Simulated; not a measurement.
# Cu2Al2O4, a composed functional: a self-consistent calculation at fixed positions

Program: an electronic-structure code (development build), plane waves with its own PAW datasets. The cell is a slab in vacuum. It was generated, and needn't be a real material.

## Input

Lengths are in Å, energies in eV and positions fractional. Keys for the starting density, mixing and convergence are left out.

```yaml
crystal:
  lattice:
    - [4.976667, 0.0, 0.0]
    - [0.011197, 11.067467, 0.0]
    - [0.0, 0.0, 11.617324]
  atoms:
    - { symbol: Cu, position: [0.587426, 0.239053, 0.067861] }
    - { symbol: Cu, position: [0.938352, 0.740689, 0.082098] }
    - { symbol: Al, position: [0.284985, 0.975309, 0.067629] }
    - { symbol: Al, position: [0.2773, 0.486688, 0.067184] }
    - { symbol: O, position: [0.583241, 0.07468, 0.069856] }
    - { symbol: O, position: [0.892722, 0.578692, 0.072716] }
    - { symbol: O, position: [0.578357, 0.400672, 0.075513] }
    - { symbol: O, position: [0.901959, 0.912307, 0.052405] }
kpoints:
  mp_grid: { grid: [4, 2, 1], shift: [0.5, 0.0, 0.0] }
magnetization:
  spin_polarized: false
scf:
  occupations: { method: gaussian, width: 0.0977 }
  lower_state_search: "off"
hamiltonian:
  pseudopotentials: { kind: paw }
  xc: { exchange: { b88: 0.71, rpbe: 0.29 }, correlation: pbe }
basis:
  ecutwfc: 420
```

## Result

- Free energy: -16614.2827 eV per cell, -2076.7853 eV per atom (its zero depends on the PAW datasets)
- Energy extrapolated to zero smearing: -16614.2781 eV per cell
- Valence electrons: 68
- k-points at the start of the run: 4
- Spin: not polarised

Electrons near each atom are the smooth valence density's integral over a sphere (radii in Å: Cu 1.40, Al 1.40, O 0.95). The spheres may overlap, only waves up to 11 Å⁻¹ are summed, and the values aren't ionic charges.

| Atom | Electrons |
|---|---|
| Cu 1 | 19.02 |
| Cu 2 | 18.75 |
| Al 3 | 2.02 |
| Al 4 | 2.11 |
| O 5 | 5.59 |
| O 6 | 5.47 |
| O 7 | 5.64 |
| O 8 | 5.46 |

Long-wave Fourier components of the smooth valence density, as its integral over the cell times exp(-iG·r), in electrons:

| h k l | d, Å | Re | Im |
|---|---|---|---|
| 0 0 1 | 11.617 | 59.4 | -28.7 |
| 0 1 0 | 11.068 | 0.50 | -0.07 |
| 0 1 1 | 8.013 | 1.82 | -0.01 |
| 0 1 -1 | 8.013 | -0.20 | -1.29 |
| 0 0 2 | 5.809 | 37.5 | -47.5 |
| 0 2 0 | 5.534 | -20.5 | -2.58 |
| 0 1 2 | 5.143 | 2.68 | -1.18 |
| 0 1 -2 | 5.143 | 0.41 | -2.79 |
| 0 2 1 | 4.996 | -19.6 | 7.70 |
| 0 2 -1 | 4.996 | -16.3 | -11.9 |
| 1 0 0 | 4.977 | -0.04 | 24.9 |
| 1 0 1 | 4.575 | 10.2 | 21.5 |
| 1 0 -1 | 4.575 | -11.0 | 22.8 |
| 1 1 0 | 4.541 | -0.24 | 39.3 |

This state isn't known to be the ground state.
